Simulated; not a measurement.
# Sr4Li4Sb4, r2SCAN: a self-consistent calculation at fixed positions

Program: an electronic-structure code (development build), plane waves with its own PAW datasets. The cell is a known structure type with other elements put in, at an estimated volume, with no exact symmetry. It was generated, and needn't be a real material.

## Input

Lengths are in Å, energies in eV and positions fractional. Keys for the starting density, mixing and convergence are left out.

```yaml
crystal:
  lattice:
    - [7.94492669, 0.03555214, 0.01669741]
    - [0.02128812, 4.8683377, -0.11680357]
    - [0.0175507, -0.20504195, 8.24967426]
  atoms:
    - { symbol: Sr, position: [0.007352, 0.235073, 0.283859] }
    - { symbol: Sr, position: [0.493441, 0.752817, 0.784821] }
    - { symbol: Sr, position: [0.502082, 0.256991, 0.206239] }
    - { symbol: Sr, position: [0.002059, 0.751937, 0.708867] }
    - { symbol: Li, position: [0.33819, 0.742528, 0.424337] }
    - { symbol: Li, position: [0.161928, 0.250321, 0.919102] }
    - { symbol: Li, position: [0.841633, 0.752005, 0.076235] }
    - { symbol: Li, position: [0.670747, 0.245638, 0.574144] }
    - { symbol: Sb, position: [0.27368, 0.250605, 0.600477] }
    - { symbol: Sb, position: [0.221154, 0.768151, 0.086087] }
    - { symbol: Sb, position: [0.780991, 0.25216, 0.900444] }
    - { symbol: Sb, position: [0.717849, 0.751221, 0.402997] }
kpoints:
  mp_grid: { grid: [3, 4, 3], shift: [0.0, 0.0, 0.0] }
magnetization:
  spin_polarized: false
scf:
  occupations: { method: fermi_dirac }
  lower_state_search: "off"
hamiltonian:
  pseudopotentials: { kind: paw }
  xc: r2scan
basis:
  ecutwfc: 500
```

## Result

- Free energy: -41050.8870 eV per cell, -3420.9072 eV per atom (its zero depends on the PAW datasets)
- Energy extrapolated to zero smearing: -41050.8864 eV per cell
- Valence electrons: 112
- k-points at the start of the run: 19
- Spin: not polarised

Electrons near each atom are the smooth valence density's integral over a sphere (radii in Å: Sr 1.40, Li 1.40, Sb 1.40). The spheres may overlap, only waves up to 11 Å⁻¹ are summed, and the values aren't ionic charges.

| Atom | Electrons |
|---|---|
| Sr 1 | 8.02 |
| Sr 2 | 8.02 |
| Sr 3 | 8.02 |
| Sr 4 | 8.03 |
| Li 5 | 2.64 |
| Li 6 | 2.71 |
| Li 7 | 2.66 |
| Li 8 | 2.67 |
| Sb 9 | 13.27 |
| Sb 10 | 13.28 |
| Sb 11 | 13.26 |
| Sb 12 | 13.26 |

Long-wave Fourier components of the smooth valence density, as the integral over the cell of the density times exp(-iG·r), in electrons:

| h k l | d, Å | Re | Im |
|---|---|---|---|
| 0 0 1 | 8.242 | 0.71 | 1.32 |
| 1 0 0 | 7.945 | 0.53 | -0.85 |
| 1 0 1 | 5.733 | 5.98 | -0.16 |
| 1 0 -1 | 5.707 | 3.93 | -1.22 |
| 0 1 0 | 4.864 | 1.81 | -0.04 |
| 0 1 -1 | 4.281 | -4.35 | 0.65 |
| 1 1 0 | 4.165 | 1.17 | -1.96 |
| 1 -1 0 | 4.132 | 0.97 | -0.38 |
| 0 0 2 | 4.121 | -1.12 | -0.45 |
| 0 1 1 | 4.102 | 6.02 | -1.15 |
| 2 0 0 | 3.972 | -20.8 | -1.05 |
| 1 1 -1 | 3.778 | 28.8 | -0.69 |
| 1 -1 1 | 3.760 | -28.8 | -3.88 |
| 1 0 2 | 3.665 | -32.1 | -0.86 |

This state isn't known to be the ground state.
